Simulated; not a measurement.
# Yb8Au, PBE: a self-consistent calculation at fixed positions

Program: an electronic-structure code (development build), plane waves with its own PAW datasets. The system is an isolated atom, molecule or cluster in a periodic box.

## Input

Lengths are in Å, energies in eV and positions fractional. Keys for the starting density, mixing and convergence are left out.

```yaml
crystal:
  lattice:
    - [13.939334, 0.0, 0.0]
    - [0.0, 13.939334, 0.0]
    - [0.0, 0.0, 13.939334]
  atoms:
    - { symbol: Yb, position: [0.379157241, 0.379157241, 0.379157241] }
    - { symbol: Au, position: [0.5, 0.5, 0.5] }
    - { symbol: Yb, position: [0.379157241, 0.379157241, 0.620842759] }
    - { symbol: Yb, position: [0.379157241, 0.620842759, 0.379157241] }
    - { symbol: Yb, position: [0.379157241, 0.620842759, 0.620842759] }
    - { symbol: Yb, position: [0.620842759, 0.379157241, 0.379157241] }
    - { symbol: Yb, position: [0.620842759, 0.379157241, 0.620842759] }
    - { symbol: Yb, position: [0.620842759, 0.620842759, 0.379157241] }
    - { symbol: Yb, position: [0.620842759, 0.620842759, 0.620842759] }
kpoints:
  mp_grid: { grid: [1, 1, 1], shift: [0.0, 0.0, 0.0] }
magnetization:
  spin_polarized: false
scf:
  occupations: { method: gaussian, width: 0.14 }
  lower_state_search: "off"
hamiltonian:
  pseudopotentials: { kind: paw }
  xc: pbe
basis:
  ecutwfc: 420
```

## Result

- Free energy: -123500.7055 eV per cell, -13722.3006 eV per atom (its zero depends on the PAW datasets)
- Energy extrapolated to zero smearing: -123500.6237 eV per cell
- Valence electrons: 211
- k-points at the start of the run: 1
- Spin: not polarised

Electrons near each atom are the smooth valence density's integral over a sphere (radii in Å: Yb 1.40, Au 1.40). The spheres may overlap, only waves up to 11 Å⁻¹ are summed, and the values aren't ionic charges.

| Atom | Electrons |
|---|---|
| Yb 1 | 22.05 |
| Au 2 | 18.07 |
| Yb 3 | 22.05 |
| Yb 4 | 22.05 |
| Yb 5 | 22.05 |
| Yb 6 | 22.05 |
| Yb 7 | 22.05 |
| Yb 8 | 22.05 |
| Yb 9 | 22.05 |

Long-wave Fourier components of the smooth valence density, as its integral over the cell times exp(-iG·r), in electrons:

| h k l | d, Å | Re | Im |
|---|---|---|---|
| 0 0 1 | 13.939 | -155 | 0.00 |
| 0 1 0 | 13.939 | -155 | 0.00 |
| 1 0 0 | 13.939 | -155 | 0.00 |
| 0 1 1 | 9.857 | 115 | 0.00 |
| 0 1 -1 | 9.857 | 115 | 0.00 |
| 1 0 1 | 9.857 | 115 | 0.00 |
| 1 0 -1 | 9.857 | 115 | 0.00 |
| 1 1 0 | 9.857 | 115 | 0.00 |
| 1 -1 0 | 9.857 | 115 | 0.00 |
| 1 1 1 | 8.048 | -86.2 | 0.00 |
| 1 1 -1 | 8.048 | -86.2 | 0.00 |
| 1 -1 1 | 8.048 | -86.2 | 0.00 |
| 1 -1 -1 | 8.048 | -86.2 | 0.00 |
| 0 0 2 | 6.970 | 27.0 | 0.00 |

This state isn't known to be the ground state.
